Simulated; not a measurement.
# EuKS2, PBE: a self-consistent calculation at fixed positions

Program: an electronic-structure code (development build), plane waves with its own PAW datasets. The cell is strained, with displaced atoms. It was generated, and needn't be a real material.

## Input

Lengths are in Å, energies in eV and positions fractional. Keys for the starting density, mixing and convergence are left out.

```yaml
crystal:
  lattice:
    - [4.135928, -0.015101, 0.01369]
    - [-2.081042, 3.60702, 0.001199]
    - [-2.048025, 1.22386, 7.254602]
  atoms:
    - { symbol: Eu, position: [0.431217, 0.408397, 0.510223] }
    - { symbol: K, position: [0.962633, 0.033385, 0.996159] }
    - { symbol: S, position: [0.291062, 0.78239, 0.729513] }
    - { symbol: S, position: [0.808023, 0.208936, 0.301294] }
kpoints:
  mp_grid: { grid: [5, 5, 3], shift: [0.5, 0.5, 0.5] }
magnetization:
  spin_polarized: false
scf:
  occupations: { method: fermi_dirac, width: 0.1379 }
  lower_state_search: "off"
hamiltonian:
  pseudopotentials: { kind: paw }
  xc: pbe
basis:
  ecutwfc: 420
```

## Result

- Free energy: -12108.5854 eV per cell, -3027.1464 eV per atom (its zero depends on the PAW datasets)
- Energy extrapolated to zero smearing: -12107.9701 eV per cell
- Valence electrons: 38
- k-points at the start of the run: 38
- Spin: not polarised

Electrons near each atom are the smooth valence density's integral over a sphere (radii in Å: Eu 1.40, K 1.40, S 1.32). The spheres may overlap, only waves up to 11 Å⁻¹ are summed, and the values aren't ionic charges.

| Atom | Electrons |
|---|---|
| Eu 1 | 14.77 |
| K 2 | 7.89 |
| S 3 | 5.38 |
| S 4 | 5.37 |

Long-wave Fourier components of the smooth valence density, as its integral over the cell times exp(-iG·r), in electrons:

| h k l | d, Å | Re | Im |
|---|---|---|---|
| 0 0 1 | 7.259 | -9.46 | 1.39 |
| 0 0 2 | 3.629 | 10.6 | 0.09 |
| 0 1 0 | 3.549 | -1.88 | -7.13 |
| 1 -1 -1 | 3.547 | -6.02 | 3.33 |
| 1 0 0 | 3.532 | -3.90 | -3.38 |
| 0 1 1 | 3.422 | 8.26 | 4.69 |
| 1 -1 0 | 3.419 | 9.68 | 3.02 |
| 1 0 -1 | 3.388 | 8.53 | 7.64 |
| 1 0 1 | 2.999 | 18.6 | 2.63 |
| 1 -1 -2 | 2.997 | 19.6 | 1.03 |
| 0 1 -1 | 2.996 | 17.4 | 5.12 |
| 0 1 2 | 2.781 | -2.40 | -4.86 |
| 1 -1 1 | 2.778 | -2.45 | 2.98 |
| 1 0 -2 | 2.752 | -1.17 | -4.12 |

This state isn't known to be the ground state.
